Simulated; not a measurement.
# Mg4Be4Ca2, PBE: a self-consistent calculation at fixed positions

Program: an electronic-structure code (development build), plane waves with its own PAW datasets. The cell is disordered. It was generated, and needn't be a real material.

## Input

Lengths are in Å, energies in eV and positions fractional. Keys for the starting density, mixing and convergence are left out.

```yaml
crystal:
  lattice:
    - [4.836544, -0.157054, -0.47978]
    - [-0.519926, 5.046205, -0.00122]
    - [-0.389291, 0.127802, 6.054654]
  atoms:
    - { symbol: Mg, position: [0.023569, 0.001504, 0.269148] }
    - { symbol: Mg, position: [0.35756, 0.246168, 0.783797] }
    - { symbol: Mg, position: [0.046405, 0.43033, 0.0266] }
    - { symbol: Mg, position: [0.603491, 0.257683, 0.185763] }
    - { symbol: Be, position: [0.886336, 0.228956, 0.657869] }
    - { symbol: Be, position: [0.42366, 0.834015, 0.417785] }
    - { symbol: Be, position: [0.046253, 0.422664, 0.402938] }
    - { symbol: Be, position: [0.468248, 0.451603, 0.470148] }
    - { symbol: Ca, position: [0.897711, 0.738465, 0.65349] }
    - { symbol: Ca, position: [0.542107, 0.757399, 0.005455] }
kpoints:
  mp_grid: { grid: [4, 4, 3], shift: [0.0, 0.5, 0.0] }
magnetization:
  spin_polarized: false
scf:
  occupations: { method: cold, width: 0.1311 }
  lower_state_search: "off"
hamiltonian:
  pseudopotentials: { kind: paw }
  xc: pbe
basis:
  ecutwfc: 420
```

## Result

- Free energy: -11690.2650 eV per cell, -1169.0265 eV per atom (its zero depends on the PAW datasets)
- Energy extrapolated to zero smearing: -11690.2625 eV per cell
- Valence electrons: 68
- k-points at the start of the run: 24
- Spin: not polarised

Electrons near each atom are the smooth valence density's integral over a sphere (radii in Å: Mg 1.40, Be 1.31, Ca 1.40). The spheres may overlap, only waves up to 11 Å⁻¹ are summed, and the values aren't ionic charges.

| Atom | Electrons |
|---|---|
| Mg 1 | 9.35 |
| Mg 2 | 9.35 |
| Mg 3 | 9.44 |
| Mg 4 | 9.48 |
| Be 5 | 2.00 |
| Be 6 | 1.91 |
| Be 7 | 2.21 |
| Be 8 | 2.12 |
| Ca 9 | 8.87 |
| Ca 10 | 8.78 |

Long-wave Fourier components of the smooth valence density, as its integral over the cell times exp(-iG·r), in electrons:

| h k l | d, Å | Re | Im |
|---|---|---|---|
| 0 0 1 | 5.987 | 11.8 | -3.93 |
| 0 1 0 | 5.027 | -1.32 | -6.58 |
| 1 0 0 | 4.756 | 3.04 | 1.04 |
| 1 0 -1 | 4.055 | -10.9 | 0.93 |
| 0 1 1 | 3.861 | -10.8 | -10.8 |
| 0 1 -1 | 3.840 | -1.77 | 1.23 |
| 1 -1 0 | 3.707 | 7.40 | -4.46 |
| 1 0 1 | 3.463 | -0.92 | -4.34 |
| 1 -1 -1 | 3.352 | -10.2 | 3.47 |
| 1 1 0 | 3.248 | -6.46 | 5.56 |
| 0 0 2 | 2.994 | -7.20 | -7.77 |
| 1 1 -1 | 2.991 | -2.76 | 12.9 |
| 1 -1 1 | 2.983 | -3.68 | 14.3 |
| 1 0 -2 | 2.740 | -8.17 | 3.33 |

This state isn't known to be the ground state.
